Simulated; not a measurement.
# Ca2S2Rb2, r2SCAN: a self-consistent calculation at fixed positions

Program: an electronic-structure code (development build), plane waves with its own PAW datasets. The cell is a known structure type with other elements put in, then strained and with its atoms displaced. It was generated, and needn't be a real material.

## Input

Lengths are in Å, energies in eV and positions fractional. Keys for the starting density, mixing and convergence are left out.

```yaml
crystal:
  lattice:
    - [4.878978, -0.029453, -0.064871]
    - [-0.029453, 4.802719, -0.092501]
    - [-0.106384, -0.151694, 7.663522]
  atoms:
    - { symbol: Ca, position: [0.00753, 0.980331, 0.999679] }
    - { symbol: Ca, position: [0.495595, 0.489558, 0.993115] }
    - { symbol: S, position: [0.999055, 0.502246, 0.176291] }
    - { symbol: S, position: [0.499373, 0.000374, 0.815991] }
    - { symbol: Rb, position: [0.008597, 0.510606, 0.66254] }
    - { symbol: Rb, position: [0.503985, 0.989261, 0.339088] }
kpoints:
  mp_grid: { grid: [4, 4, 3], shift: [0.5, 0.0, 0.5] }
magnetization:
  spin_polarized: false
scf:
  occupations: { method: methfessel_paxton, width: 0.0972 }
  lower_state_search: "off"
hamiltonian:
  pseudopotentials: { kind: paw }
  xc: r2scan
basis:
  ecutwfc: 500
```

## Result

- Free energy: -12016.9363 eV per cell, -2002.8227 eV per atom (its zero depends on the PAW datasets)
- Energy extrapolated to zero smearing: -12016.9347 eV per cell
- Valence electrons: 50
- k-points at the start of the run: 24
- Spin: not polarised

Electrons near each atom are the smooth valence density's integral over a sphere (radii in Å: Ca 1.40, S 1.32, Rb 1.40). The spheres may overlap, only waves up to 11 Å⁻¹ are summed, and the values aren't ionic charges.

| Atom | Electrons |
|---|---|
| Ca 1 | 8.61 |
| Ca 2 | 8.61 |
| S 3 | 5.36 |
| S 4 | 5.36 |
| Rb 5 | 7.49 |
| Rb 6 | 7.48 |

Long-wave Fourier components of the smooth valence density, as its integral over the cell times exp(-iG·r), in electrons:

| h k l | d, Å | Re | Im |
|---|---|---|---|
| 0 0 1 | 7.657 | 14.2 | 0.55 |
| 1 0 0 | 4.877 | -0.03 | -0.75 |
| 0 1 0 | 4.800 | -0.04 | 1.33 |
| 1 0 -1 | 4.166 | -0.19 | -2.45 |
| 0 1 -1 | 4.141 | -0.34 | 2.61 |
| 1 0 1 | 4.063 | 0.65 | 1.54 |
| 0 1 1 | 3.997 | -0.17 | -2.49 |
| 0 0 2 | 3.829 | 4.00 | 0.42 |
| 1 -1 0 | 3.443 | -4.02 | -1.02 |
| 1 1 0 | 3.399 | -3.83 | 1.45 |
| 1 1 -1 | 3.162 | 14.4 | 0.62 |
| 1 -1 1 | 3.151 | 14.1 | -1.29 |
| 1 -1 -1 | 3.130 | 13.3 | -1.61 |
| 1 1 1 | 3.054 | 12.9 | 1.02 |

This state isn't known to be the ground state.
